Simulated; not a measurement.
# LiCNi3, PBE: a self-consistent calculation at fixed positions

Program: an electronic-structure code (development build), plane waves with its own PAW datasets. The cell is a known structure type with other elements put in, then strained and with its atoms displaced. It was generated, and needn't be a real material.

## Input

Lengths are in Å, energies in eV and positions fractional. Keys for the starting density, mixing and convergence are left out.

```yaml
crystal:
  lattice:
    - [3.679795, 0.000553, -0.004943]
    - [0.000553, 3.681093, -0.000621]
    - [-0.004943, -0.000621, 3.662452]
  atoms:
    - { symbol: Li, position: [0.982275, 0.027459, 0.958725] }
    - { symbol: C, position: [0.510464, 0.500597, 0.502959] }
    - { symbol: Ni, position: [0.000265, 0.498965, 0.481043] }
    - { symbol: Ni, position: [0.49059, 0.982243, 0.4681] }
    - { symbol: Ni, position: [0.54488, 0.468741, 0.979137] }
kpoints:
  mp_grid: { grid: [5, 5, 5], shift: [0.0, 0.0, 0.0] }
magnetization:
  spin_polarized: false
scf:
  occupations: { method: tetrahedron }
  lower_state_search: "off"
hamiltonian:
  pseudopotentials: { kind: paw }
  xc: pbe
basis:
  ecutwfc: 420
```

## Result

- Free energy: -17974.6821 eV per cell, -3594.9364 eV per atom (its zero depends on the PAW datasets)
- Valence electrons: 61
- k-points at the start of the run: 63
- Spin: not polarised

Electrons near each atom are the smooth valence density's integral over a sphere (radii in Å: Li 1.40, C 1.06, Ni 1.38). The spheres may overlap, only waves up to 11 Å⁻¹ are summed, and the values aren't ionic charges.

| Atom | Electrons |
|---|---|
| Li 1 | 3.25 |
| C 2 | 4.47 |
| Ni 3 | 18.42 |
| Ni 4 | 18.42 |
| Ni 5 | 18.47 |

Long-wave Fourier components of the smooth valence density, as its integral over the cell times exp(-iG·r), in electrons:

| h k l | d, Å | Re | Im |
|---|---|---|---|
| 0 1 0 | 3.681 | -15.3 | -1.69 |
| 1 0 0 | 3.680 | -14.8 | 3.66 |
| 0 0 1 | 3.662 | -15.2 | -2.15 |
| 1 1 0 | 2.603 | -8.78 | -3.55 |
| 1 -1 0 | 2.602 | -10.4 | -4.65 |
| 1 0 -1 | 2.599 | -7.91 | 4.48 |
| 0 1 -1 | 2.597 | -9.08 | -1.82 |
| 0 1 1 | 2.596 | -7.74 | -6.28 |
| 1 0 1 | 2.592 | -9.22 | 4.09 |
| 1 1 -1 | 2.124 | 32.6 | -4.34 |
| 1 -1 -1 | 2.123 | 30.6 | -10.3 |
| 1 -1 1 | 2.119 | 31.9 | 0.01 |
| 1 1 1 | 2.119 | 32.1 | 6.28 |
| 0 2 0 | 1.841 | 30.5 | 5.51 |

This state isn't known to be the ground state.
